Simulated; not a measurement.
# Pd3Tl3Ca3, r2SCAN +U: a self-consistent calculation at fixed positions

Program: an electronic-structure code (development build), plane waves with its own PAW datasets. The cell is a known structure type with other elements put in, then strained and with its atoms displaced. It was generated, and needn't be a real material.

## Input

Lengths are in Å, energies in eV and positions fractional. Keys for the starting density, mixing and convergence are left out.

```yaml
crystal:
  lattice:
    - [3.55066, 6.541273, 0.109681]
    - [-4.04804, 6.828436, 0.087341]
    - [0.010815, 0.05507, 3.817349]
  atoms:
    - { symbol: Pd, position: [0.037678, 0.988283, 0.50943] }
    - { symbol: Tl, position: [0.275879, 0.729929, 0.95411] }
    - { symbol: Tl, position: [0.770254, 0.006287, 0.993468] }
    - { symbol: Tl, position: [0.025589, 0.243088, 0.968524] }
    - { symbol: Pd, position: [0.336613, 0.329983, 0.014707] }
    - { symbol: Pd, position: [0.632597, 0.712092, 0.052084] }
    - { symbol: Ca, position: [0.574822, 0.421431, 0.486271] }
    - { symbol: Ca, position: [0.429381, 0.998223, 0.503606] }
    - { symbol: Ca, position: [0.99197, 0.580346, 0.50929] }
kpoints:
  mp_grid: { grid: [3, 3, 5], shift: [0.0, 0.5, 0.0] }
magnetization:
  spin_polarized: false
scf:
  occupations: { method: fermi_dirac, width: 0.0137 }
  lower_state_search: "off"
hamiltonian:
  pseudopotentials: { kind: paw }
  xc: r2scan
  hubbard:
    projectors: all-electron-ortho-atomic
    sites: [{ species: Pd, l: d, u_eff: 1.07 }]
basis:
  ecutwfc: 500
```

## Result

- Free energy: -60801.7006 eV per cell, -6755.7445 eV per atom (its zero depends on the PAW datasets)
- Energy extrapolated to zero smearing: -60801.6984 eV per cell
- Valence electrons: 123
- k-points at the start of the run: 23
- Spin: not polarised

Electrons near each atom are the smooth valence density's integral over a sphere (radii in Å: Pd 1.40, Tl 1.40, Ca 1.40). The spheres may overlap, only waves up to 11 Å⁻¹ are summed, and the values aren't ionic charges.

| Atom | Electrons |
|---|---|
| Pd 1 | 17.55 |
| Tl 2 | 11.55 |
| Tl 3 | 11.45 |
| Tl 4 | 11.46 |
| Pd 5 | 17.40 |
| Pd 6 | 17.44 |
| Ca 7 | 8.50 |
| Ca 8 | 8.59 |
| Ca 9 | 8.47 |

Eigenvalues of the Hubbard occupation matrices (for one spin):

- Pd 1 4d: 0.92 0.92 0.96 0.97 0.97
- Pd 5 4d: 0.96 0.96 0.97 0.98 0.98
- Pd 6 4d: 0.95 0.97 0.97 0.97 0.98

Long-wave Fourier components of the smooth valence density, as its integral over the cell times exp(-iG·r), in electrons:

| h k l | d, Å | Re | Im |
|---|---|---|---|
| 0 1 0 | 6.815 | 8.45 | 2.45 |
| 1 1 0 | 6.668 | 3.71 | -2.33 |
| 1 0 0 | 6.389 | 0.23 | -6.82 |
| 1 2 0 | 3.967 | 25.0 | 0.29 |
| 0 0 1 | 3.816 | 18.4 | -0.41 |
| 1 -1 0 | 3.791 | 25.0 | 9.53 |
| 2 1 0 | 3.715 | 19.4 | -7.05 |
| 0 2 0 | 3.408 | -0.36 | 3.64 |
| 1 1 1 | 3.355 | -14.0 | 7.55 |
| 0 1 1 | 3.342 | -8.17 | 1.69 |
| 2 2 0 | 3.334 | 7.40 | 0.80 |
| 0 1 -1 | 3.318 | -11.8 | -3.66 |
| 1 0 1 | 3.306 | -10.3 | 5.76 |
| 1 1 -1 | 3.271 | -11.8 | -1.92 |

This state isn't known to be the ground state.
